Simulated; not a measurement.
# PbCu6O8, PBE: a self-consistent calculation at fixed positions

Program: an electronic-structure code (development build), plane waves with its own PAW datasets. The cell is a slab in vacuum. It was generated, and needn't be a real material.

## Input

Lengths are in Å, energies in eV and positions fractional. Keys for the starting density, mixing and convergence are left out.

```yaml
crystal:
  lattice:
    - [5.925175, 0.0, 0.0]
    - [-2.777489, 10.050876, 0.0]
    - [0.0, 0.0, 13.007436]
  atoms:
    - { symbol: Pb, position: [0.238354, 0.594249, 0.171116] }
    - { symbol: Cu, position: [0.602992, 0.828227, 0.07744] }
    - { symbol: Cu, position: [0.737586, 0.096594, 0.172432] }
    - { symbol: Cu, position: [0.243602, 0.096885, 0.169937] }
    - { symbol: Cu, position: [0.103174, 0.827269, 0.074878] }
    - { symbol: Cu, position: [0.733279, 0.597622, 0.172704] }
    - { symbol: Cu, position: [0.099493, 0.326737, 0.074581] }
    - { symbol: O, position: [0.4181, 0.961886, 0.119862] }
    - { symbol: O, position: [0.783773, 0.687962, 0.029716] }
    - { symbol: O, position: [0.78493, 0.189696, 0.028066] }
    - { symbol: O, position: [0.28216, 0.191402, 0.023584] }
    - { symbol: O, position: [0.423823, 0.466117, 0.119059] }
    - { symbol: O, position: [0.9139, 0.458767, 0.12366] }
    - { symbol: O, position: [0.287777, 0.689621, 0.027177] }
    - { symbol: O, position: [0.920552, 0.957976, 0.121698] }
kpoints:
  mp_grid: { grid: [3, 2, 1], shift: [0.5, 0.0, 0.0] }
magnetization:
  spin_polarized: false
scf:
  occupations: { method: fermi_dirac }
  lower_state_search: "off"
hamiltonian:
  pseudopotentials: { kind: paw }
  xc: pbe
basis:
  ecutwfc: 420
```

## Result

- Free energy: -56173.0612 eV per cell, -3744.8707 eV per atom (its zero depends on the PAW datasets)
- Energy extrapolated to zero smearing: -56172.8108 eV per cell
- Valence electrons: 176
- k-points at the start of the run: 4
- Spin: not polarised

Electrons near each atom are the smooth valence density's integral over a sphere (radii in Å: Pb 1.40, Cu 1.40, O 0.95). The spheres may overlap, only waves up to 11 Å⁻¹ are summed, and the values aren't ionic charges.

| Atom | Electrons |
|---|---|
| Pb 1 | 12.27 |
| Cu 2 | 18.37 |
| Cu 3 | 18.16 |
| Cu 4 | 18.18 |
| Cu 5 | 18.38 |
| Cu 6 | 18.28 |
| Cu 7 | 18.28 |
| O 8 | 5.51 |
| O 9 | 5.38 |
| O 10 | 5.28 |
| O 11 | 5.28 |
| O 12 | 5.53 |
| O 13 | 5.50 |
| O 14 | 5.49 |
| O 15 | 5.50 |

Long-wave Fourier components of the smooth valence density, as the integral over the cell of the density times exp(-iG·r), in electrons:

| h k l | d, Å | Re | Im |
|---|---|---|---|
| 0 0 1 | 13.007 | 123 | -107 |
| 0 1 0 | 10.051 | 12.8 | 13.1 |
| 0 1 1 | 7.953 | 14.6 | 4.61 |
| 0 1 -1 | 7.953 | 4.74 | 20.1 |
| 0 0 2 | 6.504 | 17.6 | -128 |
| 1 0 0 | 5.711 | 12.1 | -3.95 |
| 1 -1 0 | 5.654 | 6.44 | 12.4 |
| 0 1 2 | 5.460 | 12.0 | -0.83 |
| 0 1 -2 | 5.460 | -7.81 | 20.9 |
| 1 0 1 | 5.229 | 12.9 | -11.0 |
| 1 0 -1 | 5.229 | 9.70 | -1.65 |
| 1 -1 1 | 5.186 | 7.92 | 7.99 |
| 1 -1 -1 | 5.186 | 0.61 | 17.0 |
| 0 2 0 | 5.025 | -3.54 | -20.4 |

This state isn't known to be the ground state.
